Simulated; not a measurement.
# Se2Zr, PBE: a self-consistent calculation at fixed positions

Program: an electronic-structure code (development build), plane waves with its own PAW datasets. The cell is a crystal's, with a point defect. It was generated, and needn't be a real material.

## Input

Lengths are in Å, energies in eV and positions fractional. Keys for the starting density, mixing and convergence are left out.

```yaml
crystal:
  lattice:
    - [1.825818, 3.306017, 0.052768]
    - [-2.025712, 3.421426, -0.038108]
    - [0.148159, 0.013799, 6.167575]
  atoms:
    - { symbol: Se, position: [0.047815, 0.003112, 0.014034] }
    - { symbol: Se, position: [0.319405, 0.314286, 0.252101] }
    - { symbol: Zr, position: [0.603901, 0.748065, 0.744569] }
kpoints:
  mp_grid: { grid: [6, 5, 3], shift: [0.0, 0.5, 0.0] }
magnetization:
  spin_polarized: false
scf:
  occupations: { method: fermi_dirac }
  lower_state_search: "off"
hamiltonian:
  pseudopotentials: { kind: paw }
  xc: pbe
basis:
  ecutwfc: 420
```

## Result

- Free energy: -15120.8290 eV per cell, -5040.2763 eV per atom (its zero depends on the PAW datasets)
- Energy extrapolated to zero smearing: -15120.7835 eV per cell
- Valence electrons: 44
- k-points at the start of the run: 46
- Spin: not polarised

Electrons near each atom are the smooth valence density's integral over a sphere (radii in Å: Se 1.40, Zr 1.40). The spheres may overlap, only waves up to 11 Å⁻¹ are summed, and the values aren't ionic charges.

| Atom | Electrons |
|---|---|
| Se 1 | 15.23 |
| Se 2 | 14.85 |
| Zr 3 | 9.88 |

Long-wave Fourier components of the smooth valence density, as its integral over the cell times exp(-iG·r), in electrons:

| h k l | d, Å | Re | Im |
|---|---|---|---|
| 0 0 1 | 6.162 | 13.8 | -5.92 |
| 0 1 0 | 3.425 | 7.07 | -4.27 |
| 1 1 0 | 3.359 | -0.66 | -0.26 |
| 1 0 0 | 3.253 | 1.05 | -9.95 |
| 0 0 2 | 3.081 | -6.24 | -1.77 |
| 0 1 -1 | 3.045 | 27.0 | -3.48 |
| 1 1 1 | 2.958 | 22.7 | -0.47 |
| 0 1 1 | 2.945 | -4.82 | 3.05 |
| 1 1 -1 | 2.941 | -1.91 | -6.31 |
| 1 0 1 | 2.930 | -2.98 | -4.06 |
| 1 0 -1 | 2.826 | 22.9 | -2.36 |
| 0 1 -2 | 2.337 | 12.1 | 5.29 |
| 1 0 2 | 2.287 | 15.3 | 1.55 |
| 1 1 2 | 2.278 | 15.8 | -7.46 |

This state isn't known to be the ground state.
